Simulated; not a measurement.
# La4Sn4Y2C2I2, r2SCAN: a self-consistent calculation at fixed positions

Program: an electronic-structure code (development build), plane waves with its own PAW datasets. The cell is a stack of two films. It was generated, and needn't be a real material.

## Input

Lengths are in Å, energies in eV and positions fractional. Keys for the starting density, mixing and convergence are left out.

```yaml
crystal:
  lattice:
    - [4.141475, 0.007772, 0.01171]
    - [1.964129, -3.517769, -0.033456]
    - [0.071084, 0.278347, 25.028234]
  atoms:
    - { symbol: La, position: [0.683793, 0.255947, 0.038456] }
    - { symbol: La, position: [0.994841, 0.550451, 0.191046] }
    - { symbol: La, position: [0.364063, 0.872624, 0.336446] }
    - { symbol: La, position: [0.688785, 0.219052, 0.488028] }
    - { symbol: Sn, position: [0.361433, 0.859788, 0.112306] }
    - { symbol: Sn, position: [0.675192, 0.251034, 0.266638] }
    - { symbol: Sn, position: [0.998788, 0.595465, 0.416954] }
    - { symbol: Sn, position: [0.340561, 0.908117, 0.565813] }
    - { symbol: "Y", position: [0.672161, 0.177473, 0.659136] }
    - { symbol: "Y", position: [0.150399, 0.456992, 0.751973] }
    - { symbol: C, position: [0.261878, 0.901337, 0.696725] }
    - { symbol: C, position: [0.572675, 0.75996, 0.724546] }
    - { symbol: I, position: [0.786144, 0.149826, 0.829721] }
    - { symbol: I, position: [0.173961, 0.409977, 0.951129] }
kpoints:
  mp_grid: { grid: [5, 5, 1], shift: [0.5, 0.5, 0.0] }
magnetization:
  spin_polarized: false
scf:
  occupations: { method: gaussian, width: 0.0611 }
  lower_state_search: "off"
hamiltonian:
  pseudopotentials: { kind: paw }
  xc: r2scan
basis:
  ecutwfc: 500
```

## Result

- Free energy: -72498.8938 eV per cell, -5178.4924 eV per atom (its zero depends on the PAW datasets)
- Energy extrapolated to zero smearing: -72498.8855 eV per cell
- Valence electrons: 164
- k-points at the start of the run: 13
- Spin: not polarised

Electrons near each atom are the smooth valence density's integral over a sphere (radii in Å: La 1.40, Sn 1.40, Y 1.40, C 1.06, I 1.40). The spheres may overlap, only waves up to 11 Å⁻¹ are summed, and the values aren't ionic charges.

| Atom | Electrons |
|---|---|
| La 1 | 8.33 |
| La 2 | 8.35 |
| La 3 | 8.39 |
| La 4 | 8.40 |
| Sn 5 | 12.59 |
| Sn 6 | 12.64 |
| Sn 7 | 12.57 |
| Sn 8 | 12.35 |
| Y 9 | 8.96 |
| Y 10 | 9.10 |
| C 11 | 4.26 |
| C 12 | 4.30 |
| I 13 | 15.20 |
| I 14 | 15.19 |

Long-wave Fourier components of the smooth valence density, as its integral over the cell times exp(-iG·r), in electrons:

| h k l | d, Å | Re | Im |
|---|---|---|---|
| 0 0 1 | 25.023 | -1.09 | 0.64 |
| 0 0 2 | 12.512 | -5.18 | 0.62 |
| 0 0 3 | 8.341 | -0.23 | -6.43 |
| 0 0 4 | 6.256 | 6.80 | -0.83 |
| 0 0 5 | 5.005 | -0.16 | 2.83 |
| 0 0 6 | 4.171 | -7.08 | 11.2 |
| 1 0 0 | 3.619 | -2.23 | -0.84 |
| 1 0 1 | 3.590 | 4.39 | -1.29 |
| 0 0 7 | 3.575 | 11.8 | 26.0 |
| 1 0 -1 | 3.574 | 4.07 | -6.84 |
| 0 1 0 | 3.521 | 1.74 | -14.9 |
| 1 1 0 | 3.519 | 6.40 | 6.29 |
| 0 1 -1 | 3.497 | -20.0 | -18.5 |
| 1 0 2 | 3.492 | -7.96 | 4.88 |

This state isn't known to be the ground state.
